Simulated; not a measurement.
# Li2La2Ti2O8, revPBE: a self-consistent calculation at fixed positions

Program: an electronic-structure code (development build), plane waves with its own PAW datasets. The cell matches entry 1544429 of the Crystallography Open Database, at 0.993 times its volume per atom.

## Input

Lengths are in Å, energies in eV and positions fractional. Keys for the starting density, mixing and convergence are left out.

```yaml
crystal:
  lattice:
    - [3.76276515, 0.0, 0.0]
    - [0.0, 3.76276515, 0.0]
    - [0.0, 0.0, 12.05395702]
  atoms:
    - { symbol: Li, position: [0.0, 0.0, 0.0] }
    - { symbol: Li, position: [0.5, 0.5, 0.0] }
    - { symbol: La, position: [0.0, 0.5, 0.3802] }
    - { symbol: La, position: [0.5, 0.0, 0.6198] }
    - { symbol: Ti, position: [0.0, 0.5, 0.795] }
    - { symbol: Ti, position: [0.5, 0.0, 0.205] }
    - { symbol: O, position: [0.0, 0.0, 0.757] }
    - { symbol: O, position: [0.5, 0.5, 0.757] }
    - { symbol: O, position: [0.5, 0.5, 0.243] }
    - { symbol: O, position: [0.0, 0.0, 0.243] }
    - { symbol: O, position: [0.0, 0.5, 0.582] }
    - { symbol: O, position: [0.5, 0.0, 0.418] }
    - { symbol: O, position: [0.0, 0.5, 0.941] }
    - { symbol: O, position: [0.5, 0.0, 0.059] }
kpoints:
  mp_grid: { grid: [5, 5, 2], shift: [0.5, 0.5, 0.5] }
magnetization:
  spin_polarized: false
scf:
  occupations: { method: fermi_dirac }
  lower_state_search: "off"
hamiltonian:
  pseudopotentials: { kind: paw }
  xc: revpbe
basis:
  ecutwfc: 420
```

## Result

- Free energy: -22502.0564 eV per cell, -1607.2897 eV per atom (its zero depends on the PAW datasets)
- Energy extrapolated to zero smearing: -22502.0564 eV per cell
- Valence electrons: 100
- k-points at the start of the run: 6
- Spin: not polarised

Electrons near each atom are the smooth valence density's integral over a sphere (radii in Å: Li 1.40, La 1.40, Ti 1.40, O 0.95). The spheres may overlap, only waves up to 11 Å⁻¹ are summed, and the values aren't ionic charges.

| Atom | Electrons |
|---|---|
| Li 1 | 3.40 |
| Li 2 | 3.40 |
| La 3 | 8.25 |
| La 4 | 8.25 |
| Ti 5 | 12.29 |
| Ti 6 | 12.29 |
| O 7 | 5.78 |
| O 8 | 5.78 |
| O 9 | 5.78 |
| O 10 | 5.78 |
| O 11 | 5.63 |
| O 12 | 5.63 |
| O 13 | 5.78 |
| O 14 | 5.78 |

Long-wave Fourier components of the smooth valence density, as its integral over the cell times exp(-iG·r), in electrons:

| h k l | d, Å | Re | Im |
|---|---|---|---|
| 0 0 1 | 12.054 | -0.99 | 0.00 |
| 0 0 2 | 6.027 | -19.5 | 0.00 |
| 0 0 3 | 4.018 | 0.61 | 0.00 |
| 0 1 1 | 3.592 | 0.00 | -16.9 |
| 0 1 -1 | 3.592 | 0.00 | 16.9 |
| 1 0 1 | 3.592 | 0.00 | 16.9 |
| 1 0 -1 | 3.592 | 0.00 | -16.9 |
| 0 1 2 | 3.192 | 0.00 | -15.3 |
| 0 1 -2 | 3.192 | 0.00 | 15.3 |
| 1 0 2 | 3.192 | 0.00 | 15.3 |
| 1 0 -2 | 3.192 | 0.00 | -15.3 |
| 0 0 4 | 3.014 | 16.3 | 0.00 |
| 0 1 3 | 2.747 | 0.00 | -2.12 |
| 0 1 -3 | 2.747 | 0.00 | 2.12 |

This state isn't known to be the ground state.
